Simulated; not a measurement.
# PdC2N2S2, PBE with spin-orbit coupling: a self-consistent calculation at fixed positions

Program: an electronic-structure code (development build), plane waves with its own PAW datasets. The cell is a known structure type with other elements put in, at an estimated volume. It was generated, and needn't be a real material.

## Input

Lengths are in Å, energies in eV and positions fractional. Keys for the starting density, mixing and convergence are left out.

```yaml
crystal:
  lattice:
    - [3.90181, 0.0, 0.0]
    - [1.65452, 5.168496, 0.0]
    - [0.519366, 1.101097, 5.921924]
  atoms:
    - { symbol: Pd, position: [0.0, 0.0, 0.0] }
    - { symbol: C, position: [0.22451, 0.51547, 0.78756] }
    - { symbol: C, position: [0.77549, 0.48453, 0.21244] }
    - { symbol: "N", position: [0.84415, 0.28463, 0.15861] }
    - { symbol: "N", position: [0.15585, 0.71537, 0.84139] }
    - { symbol: S, position: [0.32667, 0.22294, 0.71543] }
    - { symbol: S, position: [0.67333, 0.77706, 0.28457] }
kpoints:
  mp_grid: { grid: [5, 4, 3], shift: [0.0, 0.0, 0.5] }
magnetization:
  noncollinear: true
  spin_orbit: true
scf:
  occupations: { method: fermi_dirac }
hamiltonian:
  pseudopotentials: { kind: paw_fr }
  xc: pbe
basis:
  ecutwfc: 420
```

## Result

- Free energy: -10046.7371 eV per cell, -1435.2482 eV per atom (its zero depends on the PAW datasets)
- Energy extrapolated to zero smearing: -10046.7331 eV per cell
- Valence electrons: 48
- k-points at the start of the run: 31
- Spin: spinor wavefunctions, with every site's spin moment under 0.01 μB

Electrons near each atom are the smooth valence density's integral over a sphere (radii in Å: Pd 1.40, C 1.06, N 1.02, S 1.32). The spheres may overlap, only waves up to 11 Å⁻¹ are summed, and the values aren't ionic charges.

| Atom | Electrons |
|---|---|
| Pd 1 | 17.77 |
| C 2 | 4.96 |
| C 3 | 4.96 |
| N 4 | 5.52 |
| N 5 | 5.52 |
| S 6 | 5.65 |
| S 7 | 5.65 |

Long-wave Fourier components of the smooth valence density, as its integral over the cell times exp(-iG·r), in electrons:

| h k l | d, Å | Re | Im |
|---|---|---|---|
| 0 0 1 | 5.922 | 20.2 | 0.00 |
| 0 1 0 | 5.081 | 8.47 | 0.00 |
| 0 1 1 | 4.260 | 12.0 | 0.00 |
| 1 0 0 | 3.715 | 15.3 | 0.00 |
| 0 1 -1 | 3.549 | 11.0 | 0.00 |
| 1 1 0 | 3.536 | 11.6 | 0.00 |
| 1 1 1 | 3.264 | 5.25 | 0.00 |
| 1 0 1 | 3.186 | 28.9 | 0.00 |
| 1 0 -1 | 3.110 | 0.71 | 0.00 |
| 0 0 2 | 2.961 | 0.32 | 0.00 |
| 1 1 -1 | 2.850 | 23.9 | 0.00 |
| 0 1 2 | 2.790 | 6.82 | 0.00 |
| 1 -1 0 | 2.650 | 6.98 | 0.00 |
| 0 2 0 | 2.541 | 4.66 | 0.00 |

This state isn't known to be the ground state.
